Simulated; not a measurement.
# AgZr, PBEsol: a self-consistent calculation at fixed positions

Program: an electronic-structure code (development build), plane waves with its own PAW datasets. The cell is a known structure type with other elements put in, at an estimated volume. It was generated, and needn't be a real material.

## Input

Lengths are in Å, energies in eV and positions fractional. Keys for the starting density, mixing and convergence are left out.

```yaml
crystal:
  lattice:
    - [3.548844, 0.0, 0.0]
    - [0.0, 3.548844, 0.0]
    - [0.0, 0.0, 3.548844]
  atoms:
    - { symbol: Ag, position: [0.0, 0.0, 0.0] }
    - { symbol: Zr, position: [0.5, 0.5, 0.5] }
kpoints:
  mp_grid: { grid: [5, 5, 5], shift: [0.5, 0.5, 0.5] }
magnetization:
  spin_polarized: false
scf:
  occupations: { method: fermi_dirac }
  lower_state_search: "off"
hamiltonian:
  pseudopotentials: { kind: paw }
  xc: pbesol
basis:
  ecutwfc: 420
```

## Result

- Free energy: -11650.6982 eV per cell, -5825.3491 eV per atom (its zero depends on the PAW datasets)
- Energy extrapolated to zero smearing: -11650.6544 eV per cell
- Valence electrons: 31
- k-points at the start of the run: 10
- Spin: not polarised

Electrons near each atom are the smooth valence density's integral over a sphere (radii in Å: Ag 1.40, Zr 1.40). The spheres may overlap, only waves up to 11 Å⁻¹ are summed, and the values aren't ionic charges.

| Atom | Electrons |
|---|---|
| Ag 1 | 18.11 |
| Zr 2 | 9.81 |

Long-wave Fourier components of the smooth valence density, as the integral over the cell of the density times exp(-iG·r), in electrons:

| h k l | d, Å | Re | Im |
|---|---|---|---|
| 0 0 1 | 3.549 | 7.10 | 0.00 |
| 0 1 0 | 3.549 | 7.10 | 0.00 |
| 1 0 0 | 3.549 | 7.10 | 0.00 |
| 0 1 1 | 2.509 | 15.4 | 0.00 |
| 0 1 -1 | 2.509 | 15.4 | 0.00 |
| 1 0 1 | 2.509 | 15.4 | 0.00 |
| 1 0 -1 | 2.509 | 15.4 | 0.00 |
| 1 1 0 | 2.509 | 15.4 | 0.00 |
| 1 -1 0 | 2.509 | 15.4 | 0.00 |
| 1 1 1 | 2.049 | 5.20 | 0.00 |
| 1 1 -1 | 2.049 | 5.20 | 0.00 |
| 1 -1 1 | 2.049 | 5.20 | 0.00 |
| 1 -1 -1 | 2.049 | 5.20 | 0.00 |
| 0 0 2 | 1.774 | 9.42 | 0.00 |

This state isn't known to be the ground state.
